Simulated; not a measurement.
# Bi2Mg2Ba, PBE: a self-consistent calculation at fixed positions

Program: an electronic-structure code (development build), plane waves with its own PAW datasets. The cell is strained, with displaced atoms. It was generated, and needn't be a real material.

## Input

Lengths are in Å, energies in eV and positions fractional. Keys for the starting density, mixing and convergence are left out.

```yaml
crystal:
  lattice:
    - [2.47067, 4.289882, 0.049173]
    - [-2.434461, 4.268977, 0.053723]
    - [-0.007696, 0.100478, 8.369995]
  atoms:
    - { symbol: Bi, position: [0.34137, 0.33252, 0.275152] }
    - { symbol: Bi, position: [0.664862, 0.63299, 0.712329] }
    - { symbol: Mg, position: [0.333331, 0.287948, 0.626814] }
    - { symbol: Mg, position: [0.684488, 0.636907, 0.382004] }
    - { symbol: Ba, position: [0.941606, 0.075987, 0.998334] }
kpoints:
  mp_grid: { grid: [4, 4, 2], shift: [0.5, 0.5, 0.5] }
magnetization:
  spin_polarized: false
scf:
  occupations: { method: fermi_dirac }
  lower_state_search: "off"
hamiltonian:
  pseudopotentials: { kind: paw }
  xc: pbe
basis:
  ecutwfc: 420
```

## Result

- Free energy: -34593.1077 eV per cell, -6918.6215 eV per atom (its zero depends on the PAW datasets)
- Energy extrapolated to zero smearing: -34593.1072 eV per cell
- Valence electrons: 60
- k-points at the start of the run: 16
- Spin: not polarised

Electrons near each atom are the smooth valence density's integral over a sphere (radii in Å: Bi 1.40, Mg 1.40, Ba 1.40). The spheres may overlap, only waves up to 11 Å⁻¹ are summed, and the values aren't ionic charges.

| Atom | Electrons |
|---|---|
| Bi 1 | 13.00 |
| Bi 2 | 13.05 |
| Mg 3 | 8.86 |
| Mg 4 | 8.88 |
| Ba 5 | 7.34 |

Long-wave Fourier components of the smooth valence density, as the integral over the cell of the density times exp(-iG·r), in electrons:

| h k l | d, Å | Re | Im |
|---|---|---|---|
| 0 0 1 | 8.368 | -10.4 | 0.23 |
| 1 1 0 | 4.278 | -12.0 | -3.04 |
| 1 0 0 | 4.271 | -13.4 | 2.62 |
| 0 1 0 | 4.240 | -14.8 | -5.60 |
| 0 0 2 | 4.184 | -13.7 | -1.45 |
| 1 1 1 | 3.847 | 22.2 | 1.69 |
| 1 0 1 | 3.820 | 4.60 | 0.29 |
| 0 1 1 | 3.803 | 5.37 | -1.17 |
| 1 0 -1 | 3.789 | 18.4 | 0.72 |
| 1 1 -1 | 3.773 | 3.28 | 1.75 |
| 0 1 -1 | 3.761 | 17.7 | -2.18 |
| 1 1 2 | 3.028 | 14.5 | 1.11 |
| 1 0 2 | 3.004 | 3.27 | 3.49 |
| 0 1 2 | 2.999 | 3.75 | -1.31 |

This state isn't known to be the ground state.
